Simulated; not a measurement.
# CdGe, a composed functional: a self-consistent calculation at fixed positions

Program: an electronic-structure code (development build), plane waves with its own PAW datasets. The cell is a known structure type with other elements put in, then strained and with its atoms displaced. It was generated, and needn't be a real material.

## Input

Lengths are in Å, energies in eV and positions fractional. Keys for the starting density, mixing and convergence are left out.

```yaml
crystal:
  lattice:
    - [0.013474, 2.840958, 2.830535]
    - [2.846314, 0.003812, 2.840196]
    - [2.842907, 2.847212, 0.007219]
  atoms:
    - { symbol: Cd, position: [0.083195, 0.910694, 0.961935] }
    - { symbol: Ge, position: [0.597986, 0.325234, 0.537792] }
kpoints:
  mp_grid: { grid: [6, 6, 6], shift: [0.0, 0.0, 0.0] }
magnetization:
  spin_polarized: false
scf:
  occupations: { method: tetrahedron }
  lower_state_search: "off"
hamiltonian:
  pseudopotentials: { kind: paw }
  xc:
    exchange: { pbe: { weight: 1.0, kappa: 1.196, mu: 0.2704 } }
    correlation: pbesol
basis:
  ecutwfc: 420
```

## Result

- Free energy: -12640.5122 eV per cell, -6320.2561 eV per atom (its zero depends on the PAW datasets)
- Valence electrons: 34
- k-points at the start of the run: 112
- Spin: not polarised

Electrons near each atom are the smooth valence density's integral over a sphere (radii in Å: Cd 1.40, Ge 1.40). The spheres may overlap, only waves up to 11 Å⁻¹ are summed, and the values aren't ionic charges.

| Atom | Electrons |
|---|---|
| Cd 1 | 18.81 |
| Ge 2 | 12.70 |

Long-wave Fourier components of the smooth valence density, as its integral over the cell times exp(-iG·r), in electrons:

| h k l | d, Å | Re | Im |
|---|---|---|---|
| 1 1 1 | 3.286 | 3.86 | 1.45 |
| 0 1 0 | 3.280 | 7.45 | -1.46 |
| 0 0 1 | 3.275 | 3.97 | 5.77 |
| 1 0 0 | 3.265 | 4.05 | -1.25 |
| 1 0 1 | 2.842 | 18.6 | -10.6 |
| 0 1 1 | 2.838 | 15.1 | 16.3 |
| 1 1 0 | 2.832 | 21.1 | 4.79 |
| 1 1 2 | 2.012 | 15.4 | 4.65 |
| 1 2 1 | 2.010 | 7.87 | 14.0 |
| 0 1 -1 | 2.007 | 10.5 | 10.0 |
| 2 1 1 | 2.005 | 15.8 | -4.89 |
| 1 -1 0 | 2.005 | 3.30 | -15.4 |
| 1 0 -1 | 1.998 | 13.4 | -9.06 |
| 1 2 2 | 1.716 | 0.65 | 0.85 |

This state isn't known to be the ground state.
